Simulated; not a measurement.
# H6FeMg2SrGeO3, a composed functional: a self-consistent calculation at fixed positions

Program: an electronic-structure code (development build), plane waves with its own PAW datasets. The cell is a stack of two films. It was generated, and needn't be a real material.

## Input

Lengths are in Å, energies in eV and positions fractional. Keys for the starting density, mixing and convergence are left out.

```yaml
crystal:
  lattice:
    - [4.332448, 0.024367, -0.03256]
    - [-1.158183, 3.976299, -0.082694]
    - [-0.063886, -0.193819, 8.376732]
  atoms:
    - { symbol: H, position: [0.973751, 0.872351, 0.132663] }
    - { symbol: H, position: [0.825864, 0.051729, 0.359913] }
    - { symbol: H, position: [0.307609, 0.531481, 0.377622] }
    - { symbol: H, position: [0.517236, 0.42268, 0.129263] }
    - { symbol: H, position: [0.803147, 0.577075, 0.375118] }
    - { symbol: H, position: [0.497367, 0.898226, 0.132495] }
    - { symbol: Fe, position: [0.661659, 0.720085, 0.272483] }
    - { symbol: Mg, position: [0.292731, 0.054723, 0.379795] }
    - { symbol: Mg, position: [0.991785, 0.364611, 0.128117] }
    - { symbol: Sr, position: [0.588062, 0.066862, 0.630421] }
    - { symbol: Ge, position: [0.07542, 0.539859, 0.839639] }
    - { symbol: O, position: [0.5503, 0.574626, 0.832337] }
    - { symbol: O, position: [0.057282, 0.03508, 0.833972] }
    - { symbol: O, position: [0.038485, 0.535451, 0.625872] }
kpoints:
  mp_grid: { grid: [4, 5, 2], shift: [0.0, 0.5, 0.0] }
magnetization:
  spin_polarized: false
scf:
  occupations: { method: fermi_dirac }
  lower_state_search: "off"
hamiltonian:
  pseudopotentials: { kind: paw }
  xc: { exchange: r2scan, correlation: pbe }
basis:
  ecutwfc: 500
```

## Result

- Free energy: -17994.2193 eV per cell, -1285.3014 eV per atom (its zero depends on the PAW datasets)
- Energy extrapolated to zero smearing: -17994.1321 eV per cell
- Valence electrons: 84
- k-points at the start of the run: 22
- Spin: not polarised

Electrons near each atom are the smooth valence density's integral over a sphere (radii in Å: H 0.66, Fe 1.40, Mg 1.40, Sr 1.40, Ge 1.40, O 0.95). The spheres may overlap, only waves up to 11 Å⁻¹ are summed, and the values aren't ionic charges.

| Atom | Electrons |
|---|---|
| H 1 | 0.65 |
| H 2 | 0.75 |
| H 3 | 0.66 |
| H 4 | 0.66 |
| H 5 | 0.88 |
| H 6 | 0.64 |
| Fe 7 | 16.78 |
| Mg 8 | 9.01 |
| Mg 9 | 8.91 |
| Sr 10 | 8.12 |
| Ge 11 | 13.45 |
| O 12 | 5.56 |
| O 13 | 5.59 |
| O 14 | 5.73 |

Long-wave Fourier components of the smooth valence density, as its integral over the cell times exp(-iG·r), in electrons:

| h k l | d, Å | Re | Im |
|---|---|---|---|
| 0 0 1 | 8.369 | 0.27 | -0.71 |
| 0 0 2 | 4.185 | -23.6 | 11.3 |
| 1 0 0 | 4.165 | 7.74 | 1.99 |
| 0 1 0 | 3.980 | -10.2 | 8.05 |
| 1 0 -1 | 3.770 | 2.20 | -10.9 |
| 1 0 1 | 3.689 | 21.3 | 10.5 |
| 0 1 -1 | 3.660 | -17.5 | 5.94 |
| 0 1 1 | 3.532 | -7.65 | -7.74 |
| 1 -1 0 | 3.378 | -2.64 | 5.76 |
| 1 -1 1 | 3.151 | 1.69 | -7.12 |
| 1 -1 -1 | 3.115 | 0.20 | 23.1 |
| 1 0 -2 | 2.993 | -7.22 | -5.55 |
| 0 1 -2 | 2.952 | 15.4 | -14.0 |
| 1 0 2 | 2.913 | 11.3 | -10.5 |

This state isn't known to be the ground state.
